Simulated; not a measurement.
# La2GeMgO6, r2SCAN: a self-consistent calculation at fixed positions

Program: an electronic-structure code (development build), plane waves with its own PAW datasets. The cell is strained, with displaced atoms. It was generated, and needn't be a real material.

## Input

Lengths are in Å, energies in eV and positions fractional. Keys for the starting density, mixing and convergence are left out.

```yaml
crystal:
  lattice:
    - [2.738047, 1.458437, 4.559406]
    - [-2.737798, 1.557364, 4.52382]
    - [0.085798, -3.442922, 4.694586]
  atoms:
    - { symbol: La, position: [0.743163, 0.689584, 0.782328] }
    - { symbol: Ge, position: [0.535193, 0.525286, 0.479112] }
    - { symbol: Mg, position: [0.006589, 0.01741, 0.983831] }
    - { symbol: O, position: [0.683504, 0.290794, 0.745939] }
    - { symbol: O, position: [0.822706, 0.666725, 0.262146] }
    - { symbol: O, position: [0.261044, 0.814362, 0.672758] }
    - { symbol: O, position: [0.244649, 0.323045, 0.703348] }
    - { symbol: O, position: [0.684665, 0.164292, 0.371695] }
    - { symbol: O, position: [0.293768, 0.715347, 0.244427] }
    - { symbol: La, position: [0.272538, 0.258773, 0.233416] }
kpoints:
  mp_grid: { grid: [4, 4, 4], shift: [0.5, 0.0, 0.5] }
magnetization:
  spin_polarized: false
scf:
  occupations: { method: fermi_dirac }
  lower_state_search: "off"
hamiltonian:
  pseudopotentials: { kind: paw }
  xc: r2scan
basis:
  ecutwfc: 500
```

## Result

- Free energy: -22182.1819 eV per cell, -2218.2182 eV per atom (its zero depends on the PAW datasets)
- Energy extrapolated to zero smearing: -22182.1819 eV per cell
- Valence electrons: 82
- k-points at the start of the run: 32
- Spin: not polarised

Electrons near each atom are the smooth valence density's integral over a sphere (radii in Å: La 1.40, Ge 1.40, Mg 1.40, O 0.95). The spheres may overlap, only waves up to 11 Å⁻¹ are summed, and the values aren't ionic charges.

| Atom | Electrons |
|---|---|
| La 1 | 8.16 |
| Ge 2 | 15.04 |
| Mg 3 | 9.34 |
| O 4 | 5.84 |
| O 5 | 5.87 |
| O 6 | 5.76 |
| O 7 | 5.75 |
| O 8 | 5.70 |
| O 9 | 5.73 |
| La 10 | 8.15 |

Long-wave Fourier components of the smooth valence density, as its integral over the cell times exp(-iG·r), in electrons:

| h k l | d, Å | Re | Im |
|---|---|---|---|
| 0 0 1 | 4.744 | -9.38 | -0.03 |
| 1 1 1 | 4.586 | -1.52 | 2.46 |
| 0 1 0 | 4.526 | -8.57 | 0.61 |
| 1 0 0 | 4.437 | -7.62 | 0.83 |
| 1 0 1 | 4.047 | 16.3 | -1.01 |
| 0 1 1 | 3.928 | 16.8 | 0.56 |
| 1 1 0 | 3.901 | 14.9 | -2.23 |
| 1 1 2 | 2.908 | 16.1 | -1.01 |
| 0 1 -1 | 2.867 | 10.8 | -0.85 |
| 1 0 -1 | 2.780 | 16.6 | -2.83 |
| 1 2 1 | 2.756 | 15.3 | -3.66 |
| 2 1 1 | 2.754 | 13.5 | -1.32 |
| 1 -1 0 | 2.736 | 13.1 | -4.56 |
| 1 0 2 | 2.498 | -12.0 | 1.86 |

This state isn't known to be the ground state.
